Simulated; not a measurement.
# Eu2Lu2Cu2Te6, PBE: a self-consistent calculation at fixed positions

Program: an electronic-structure code (development build), plane waves with its own PAW datasets. The cell is strained, with displaced atoms. It was generated, and needn't be a real material.

## Input

Lengths are in Å, energies in eV and positions fractional. Keys for the starting density, mixing and convergence are left out.

```yaml
crystal:
  lattice:
    - [4.22703, 0.034932, -0.196023]
    - [2.055395, -6.974832, -0.00412]
    - [0.50755, 0.146117, -10.550841]
  atoms:
    - { symbol: Eu, position: [0.742012, 0.490852, 0.743905] }
    - { symbol: Eu, position: [0.224832, 0.511061, 0.257568] }
    - { symbol: Lu, position: [0.008745, 0.007287, 0.998748] }
    - { symbol: Lu, position: [0.013311, 0.002354, 0.498177] }
    - { symbol: Cu, position: [0.480779, 0.068124, 0.747059] }
    - { symbol: Cu, position: [0.540598, 0.946921, 0.258309] }
    - { symbol: Te, position: [0.072984, 0.847584, 0.746114] }
    - { symbol: Te, position: [0.914318, 0.161658, 0.248912] }
    - { symbol: Te, position: [0.343369, 0.28876, 0.947604] }
    - { symbol: Te, position: [0.650651, 0.725828, 0.43755] }
    - { symbol: Te, position: [0.641863, 0.706681, 0.056986] }
    - { symbol: Te, position: [0.342257, 0.271416, 0.562774] }
kpoints:
  mp_grid: { grid: [5, 3, 2], shift: [0.5, 0.0, 0.0] }
magnetization:
  spin_polarized: false
scf:
  occupations: { method: fermi_dirac }
  lower_state_search: "off"
hamiltonian:
  pseudopotentials: { kind: paw }
  xc: pbe
basis:
  ecutwfc: 420
```

## Result

- Free energy: -102126.3369 eV per cell, -8510.5281 eV per atom (its zero depends on the PAW datasets)
- Energy extrapolated to zero smearing: -102125.4140 eV per cell
- Valence electrons: 218
- k-points at the start of the run: 16
- Spin: not polarised

Electrons near each atom are the smooth valence density's integral over a sphere (radii in Å: Eu 1.40, Lu 1.40, Cu 1.40, Te 1.40). The spheres may overlap, only waves up to 11 Å⁻¹ are summed, and the values aren't ionic charges.

| Atom | Electrons |
|---|---|
| Eu 1 | 14.75 |
| Eu 2 | 14.76 |
| Lu 3 | 22.95 |
| Lu 4 | 23.01 |
| Cu 5 | 18.69 |
| Cu 6 | 18.67 |
| Te 7 | 14.35 |
| Te 8 | 14.37 |
| Te 9 | 14.29 |
| Te 10 | 14.33 |
| Te 11 | 14.22 |
| Te 12 | 14.33 |

Long-wave Fourier components of the smooth valence density, as its integral over the cell times exp(-iG·r), in electrons:

| h k l | d, Å | Re | Im |
|---|---|---|---|
| 0 0 1 | 10.513 | -2.40 | -0.45 |
| 0 1 0 | 6.990 | 53.7 | -3.37 |
| 0 1 -1 | 5.892 | -14.5 | -1.70 |
| 0 1 1 | 5.752 | 8.26 | -1.12 |
| 0 0 2 | 5.257 | -5.65 | 0.79 |
| 0 1 -2 | 4.255 | 16.8 | -1.38 |
| 0 1 2 | 4.149 | 11.1 | 1.42 |
| 1 0 0 | 4.050 | 2.46 | -0.60 |
| 1 1 0 | 4.017 | -3.23 | -1.48 |
| 1 0 1 | 3.910 | 7.30 | -1.64 |
| 1 1 1 | 3.860 | -2.69 | 1.82 |
| 1 0 -1 | 3.661 | -6.94 | 2.03 |
| 1 1 -1 | 3.654 | 8.36 | -2.92 |
| 0 0 3 | 3.504 | 9.50 | -0.82 |

This state isn't known to be the ground state.
